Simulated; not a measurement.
# CrAsO4, r2SCAN +U: a self-consistent calculation at fixed positions

Program: an electronic-structure code (development build), plane waves with its own PAW datasets. The cell is a known structure type with other elements put in, then strained and with its atoms displaced. It was generated, and needn't be a real material.

## Input

Lengths are in Å, energies in eV and positions fractional. Keys for the starting density, mixing and convergence are left out.

```yaml
crystal:
  lattice:
    - [-2.4121, 2.393431, 3.239726]
    - [2.390171, -2.399748, 3.228205]
    - [2.401949, 2.389597, -3.244387]
  atoms:
    - { symbol: Cr, position: [0.997724, 0.02245, 0.02698] }
    - { symbol: As, position: [0.251971, 0.747072, 0.502592] }
    - { symbol: O, position: [0.388569, 0.358737, 0.51397] }
    - { symbol: O, position: [0.623653, 0.148061, 0.013596] }
    - { symbol: O, position: [0.852298, 0.906063, 0.507215] }
    - { symbol: O, position: [0.091664, 0.576573, 0.918848] }
kpoints:
  mp_grid: { grid: [5, 5, 5], shift: [0.5, 0.0, 0.0] }
magnetization:
  spin_polarized: true
scf:
  occupations: { method: fermi_dirac, width: 0.01 }
hamiltonian:
  pseudopotentials: { kind: paw }
  xc: r2scan
  hubbard:
    projectors: all-electron-ortho-atomic
    sites: [{ species: Cr, l: d, u_eff: 4.51 }]
basis:
  ecutwfc: 500
```

## Result

- Free energy: -10512.5042 eV per cell, -1752.0840 eV per atom (its zero depends on the PAW datasets)
- Energy extrapolated to zero smearing: -10512.5041 eV per cell
- Valence electrons: 53
- k-points at the start of the run: 63
- Spin: collinear
- Total spin moment of the cell: about 3.0 μB

Electrons near each atom are the smooth valence density's integral over a sphere (radii in Å: Cr 1.40, As 1.40, O 0.95). The spheres may overlap, only waves up to 11 Å⁻¹ are summed, and the values aren't ionic charges. The spin moments are the program's own, from other spheres that don't overlap.

| Atom | Electrons | Spin moment, μB |
|---|---|---|
| Cr 1 | 14.02 | 2.32 |
| As 2 | 14.15 | 0.03 |
| O 3 | 5.61 | -0.06 |
| O 4 | 5.63 | 0.01 |
| O 5 | 5.52 | -0.08 |
| O 6 | 5.47 | 0.04 |

Eigenvalues of the Hubbard occupation matrices (spin up; spin down):

- Cr 1 3d: 0.29 0.34 0.95 0.97 0.98; 0.07 0.08 0.13 0.16 0.22

Long-wave Fourier components of the smooth valence density, as its integral over the cell times exp(-iG·r), in electrons:

| h k l | d, Å | Re | Im |
|---|---|---|---|
| 1 0 -1 | 3.863 | 9.43 | 11.2 |
| 0 1 -1 | 3.849 | 10.2 | -9.24 |
| 1 0 0 | 3.842 | 10.1 | -9.42 |
| 0 1 0 | 3.838 | 9.64 | 6.81 |
| 1 -1 0 | 3.393 | -0.95 | 2.26 |
| 0 0 1 | 3.378 | -1.18 | 1.03 |
| 1 1 -1 | 3.234 | 0.02 | 0.18 |
| 1 -1 -1 | 2.396 | 2.01 | 2.61 |
| 1 -1 1 | 2.392 | 2.05 | -2.26 |
| 2 0 -1 | 2.345 | 16.9 | -12.8 |
| 1 1 -2 | 2.343 | 16.7 | 15.9 |
| 0 2 -1 | 2.337 | 15.4 | -14.4 |
| 1 1 0 | 2.329 | 14.7 | 13.0 |
| 2 -1 -1 | 2.040 | 9.22 | -5.22 |

This state isn't known to be the ground state.
